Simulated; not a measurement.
# Bi2IO4Lu, PBE: a self-consistent calculation at fixed positions

Program: an electronic-structure code (development build), plane waves with its own PAW datasets. The cell is strained, with displaced atoms. It was generated, and needn't be a real material.

## Input

Lengths are in Å, energies in eV and positions fractional. Keys for the starting density, mixing and convergence are left out.

```yaml
crystal:
  lattice:
    - [3.878187, -0.004894, -0.008249]
    - [-0.004894, 3.919047, 0.00556]
    - [-0.020336, 0.013708, 9.676714]
  atoms:
    - { symbol: Bi, position: [0.487362, 0.509455, 0.759512] }
    - { symbol: Bi, position: [0.442265, 0.500341, 0.247911] }
    - { symbol: I, position: [0.958261, 0.989671, 0.490602] }
    - { symbol: O, position: [0.51661, 0.005245, 0.870419] }
    - { symbol: O, position: [0.035719, 0.494306, 0.859302] }
    - { symbol: O, position: [0.469136, 0.968482, 0.142148] }
    - { symbol: O, position: [0.016019, 0.60242, 0.141691] }
    - { symbol: Lu, position: [0.968555, 0.988107, 0.006885] }
kpoints:
  mp_grid: { grid: [5, 5, 2], shift: [0.0, 0.0, 0.0] }
magnetization:
  spin_polarized: false
scf:
  occupations: { method: fermi_dirac }
  lower_state_search: "off"
hamiltonian:
  pseudopotentials: { kind: paw }
  xc: pbe
basis:
  ecutwfc: 420
```

## Result

- Free energy: -49311.3888 eV per cell, -6163.9236 eV per atom (its zero depends on the PAW datasets)
- Energy extrapolated to zero smearing: -49311.3886 eV per cell
- Valence electrons: 96
- k-points at the start of the run: 26
- Spin: not polarised

Electrons near each atom are the smooth valence density's integral over a sphere (radii in Å: Bi 1.40, I 1.40, O 0.95, Lu 1.40). The spheres may overlap, only waves up to 11 Å⁻¹ are summed, and the values aren't ionic charges.

| Atom | Electrons |
|---|---|
| Bi 1 | 12.86 |
| Bi 2 | 12.92 |
| I 3 | 15.11 |
| O 4 | 5.72 |
| O 5 | 5.75 |
| O 6 | 5.73 |
| O 7 | 5.82 |
| Lu 8 | 23.13 |

Long-wave Fourier components of the smooth valence density, as its integral over the cell times exp(-iG·r), in electrons:

| h k l | d, Å | Re | Im |
|---|---|---|---|
| 0 0 1 | 9.677 | 23.8 | -2.33 |
| 0 0 2 | 4.838 | 8.58 | 0.99 |
| 0 1 0 | 3.919 | 13.1 | 6.61 |
| 1 0 0 | 3.878 | 12.0 | 0.71 |
| 0 1 1 | 3.636 | 10.4 | 0.56 |
| 0 1 -1 | 3.629 | 4.56 | 5.41 |
| 1 0 -1 | 3.605 | 9.30 | 1.19 |
| 1 0 1 | 3.595 | 3.58 | -2.57 |
| 0 0 3 | 3.225 | -10.8 | -3.08 |
| 0 1 2 | 3.050 | 47.7 | -0.96 |
| 0 1 -2 | 3.041 | 39.8 | 2.50 |
| 1 0 -2 | 3.032 | 42.2 | 11.1 |
| 1 0 2 | 3.020 | 40.5 | 8.49 |
| 1 -1 0 | 2.760 | 22.8 | 6.51 |

This state isn't known to be the ground state.
